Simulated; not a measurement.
# As4Se6, r2SCAN: a self-consistent calculation at fixed positions

Program: an electronic-structure code (development build), plane waves with its own PAW datasets. The cell matches entry 9017458 of the Crystallography Open Database, at 1.020 times its volume per atom.

## Input

Lengths are in Å, energies in eV and positions fractional. Keys for the starting density, mixing and convergence are left out.

```yaml
crystal:
  lattice:
    - [0.0, 3.754456, 0.0]
    - [6.72883, -1.877228, 0.0]
    - [0.81674, 0.0, -9.335378]
  atoms:
    - { symbol: As, position: [0.205, 0.41, 0.855] }
    - { symbol: As, position: [0.795, 0.59, 0.145] }
    - { symbol: As, position: [0.615, 0.23, 0.555] }
    - { symbol: As, position: [0.385, 0.77, 0.445] }
    - { symbol: Se, position: [0.032, 0.064, 0.718] }
    - { symbol: Se, position: [0.968, 0.936, 0.282] }
    - { symbol: Se, position: [0.78, 0.56, 0.663] }
    - { symbol: Se, position: [0.22, 0.44, 0.337] }
    - { symbol: Se, position: [0.375, 0.75, 0.966] }
    - { symbol: Se, position: [0.625, 0.25, 0.034] }
kpoints:
  mp_grid: { grid: [5, 3, 2], shift: [0.0, 0.0, 0.0] }
magnetization:
  spin_polarized: false
scf:
  occupations: { method: fermi_dirac }
  lower_state_search: "off"
hamiltonian:
  pseudopotentials: { kind: paw }
  xc: r2scan
basis:
  ecutwfc: 500
```

## Result

- Free energy: -52327.8356 eV per cell, -5232.7836 eV per atom (its zero depends on the PAW datasets)
- Energy extrapolated to zero smearing: -52327.8335 eV per cell
- Valence electrons: 156
- k-points at the start of the run: 16
- Spin: not polarised

Electrons near each atom are the smooth valence density's integral over a sphere (radii in Å: As 1.40, Se 1.40). The spheres may overlap, only waves up to 11 Å⁻¹ are summed, and the values aren't ionic charges.

| Atom | Electrons |
|---|---|
| As 1 | 13.83 |
| As 2 | 13.83 |
| As 3 | 13.79 |
| As 4 | 13.79 |
| Se 5 | 14.92 |
| Se 6 | 14.92 |
| Se 7 | 14.98 |
| Se 8 | 14.98 |
| Se 9 | 14.94 |
| Se 10 | 14.94 |

Long-wave Fourier components of the smooth valence density, as the integral over the cell of the density times exp(-iG·r), in electrons:

| h k l | d, Å | Re | Im |
|---|---|---|---|
| 0 0 1 | 9.335 | -1.42 | 0.00 |
| 0 1 0 | 6.703 | -19.8 | 0.00 |
| 0 1 1 | 5.685 | 7.65 | 0.00 |
| 0 1 -1 | 5.233 | -23.3 | 0.00 |
| 0 0 2 | 4.668 | 0.33 | 0.00 |
| 0 1 2 | 3.997 | -12.0 | 0.00 |
| 0 1 -2 | 3.683 | 5.02 | 0.00 |
| 1 0 0 | 3.615 | 0.71 | 0.00 |
| 1 -1 0 | 3.615 | 0.71 | 0.00 |
| 1 0 1 | 3.398 | -4.24 | 0.00 |
| 1 -1 -1 | 3.398 | -4.24 | 0.00 |
| 0 2 0 | 3.352 | -1.78 | 0.00 |
| 1 0 -1 | 3.345 | -4.19 | 0.00 |
| 1 -1 1 | 3.345 | -4.19 | 0.00 |

This state isn't known to be the ground state.
